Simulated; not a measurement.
# Ni4Hf4S4, PBE +U: a self-consistent calculation at fixed positions

Program: an electronic-structure code (development build), plane waves with its own PAW datasets. The cell is a known structure type with other elements put in, then strained and with its atoms displaced. It was generated, and needn't be a real material.

## Input

Lengths are in Å, energies in eV and positions fractional. Keys for the starting density, mixing and convergence are left out.

```yaml
crystal:
  lattice:
    - [5.638967, -0.007136, 0.002849]
    - [-0.007136, 5.650219, 0.004202]
    - [0.002849, 0.004202, 5.622216]
  atoms:
    - { symbol: Ni, position: [0.002458, 0.991804, 0.990891] }
    - { symbol: Ni, position: [0.507251, 0.004923, 0.506366] }
    - { symbol: Ni, position: [0.5011, 0.513373, 0.998077] }
    - { symbol: Ni, position: [0.007825, 0.487778, 0.498226] }
    - { symbol: Hf, position: [0.619599, 0.618175, 0.629823] }
    - { symbol: Hf, position: [0.891265, 0.385767, 0.118992] }
    - { symbol: Hf, position: [0.117422, 0.888319, 0.383625] }
    - { symbol: Hf, position: [0.379781, 0.116377, 0.873363] }
    - { symbol: S, position: [0.385638, 0.390457, 0.38522] }
    - { symbol: S, position: [0.109329, 0.621752, 0.880975] }
    - { symbol: S, position: [0.892623, 0.115801, 0.613441] }
    - { symbol: S, position: [0.615655, 0.885871, 0.118927] }
kpoints:
  mp_grid: { grid: [3, 3, 3], shift: [0.0, 0.0, 0.0] }
magnetization:
  spin_polarized: false
scf:
  occupations: { method: cold, width: 0.0408 }
  lower_state_search: "off"
hamiltonian:
  pseudopotentials: { kind: paw }
  xc: pbe
  hubbard:
    projectors: all-electron-ortho-atomic
    sites: [{ species: Hf, l: d, u_eff: 5.26 }]
basis:
  ecutwfc: 420
```

## Result

- Free energy: -89835.2566 eV per cell, -7486.2714 eV per atom (its zero depends on the PAW datasets)
- Energy extrapolated to zero smearing: -89835.2566 eV per cell
- Valence electrons: 200
- k-points at the start of the run: 14
- Spin: not polarised

Electrons near each atom are the smooth valence density's integral over a sphere (radii in Å: Ni 1.38, Hf 1.40, S 1.32). The spheres may overlap, only waves up to 11 Å⁻¹ are summed, and the values aren't ionic charges.

| Atom | Electrons |
|---|---|
| Ni 1 | 18.47 |
| Ni 2 | 18.45 |
| Ni 3 | 18.43 |
| Ni 4 | 18.46 |
| Hf 5 | 24.36 |
| Hf 6 | 24.34 |
| Hf 7 | 24.33 |
| Hf 8 | 24.34 |
| S 9 | 5.72 |
| S 10 | 5.78 |
| S 11 | 5.82 |
| S 12 | 5.71 |

Eigenvalues of the Hubbard occupation matrices (for one spin):

- Hf 5 5d: 0.18 0.20 0.34 0.36 0.37
- Hf 6 5d: 0.19 0.20 0.34 0.36 0.36
- Hf 7 5d: 0.19 0.20 0.34 0.35 0.36
- Hf 8 5d: 0.18 0.20 0.33 0.36 0.37

Long-wave Fourier components of the smooth valence density, as its integral over the cell times exp(-iG·r), in electrons:

| h k l | d, Å | Re | Im |
|---|---|---|---|
| 0 1 0 | 5.650 | 0.51 | 0.61 |
| 1 0 0 | 5.639 | 1.53 | -1.22 |
| 0 0 1 | 5.622 | -0.13 | 3.74 |
| 1 -1 0 | 3.996 | 1.17 | -30.4 |
| 0 1 1 | 3.988 | -2.51 | -26.0 |
| 1 1 0 | 3.986 | -1.74 | -34.4 |
| 1 0 1 | 3.983 | -0.30 | -34.2 |
| 0 1 -1 | 3.982 | -1.07 | -28.8 |
| 1 0 -1 | 3.979 | 0.56 | 35.0 |
| 1 -1 -1 | 3.258 | 20.9 | -20.8 |
| 1 -1 1 | 3.257 | 24.6 | 19.2 |
| 1 1 1 | 3.255 | 22.9 | -19.8 |
| 1 1 -1 | 3.249 | 21.1 | 16.0 |
| 0 2 0 | 2.825 | 62.5 | 0.05 |

This state isn't known to be the ground state.
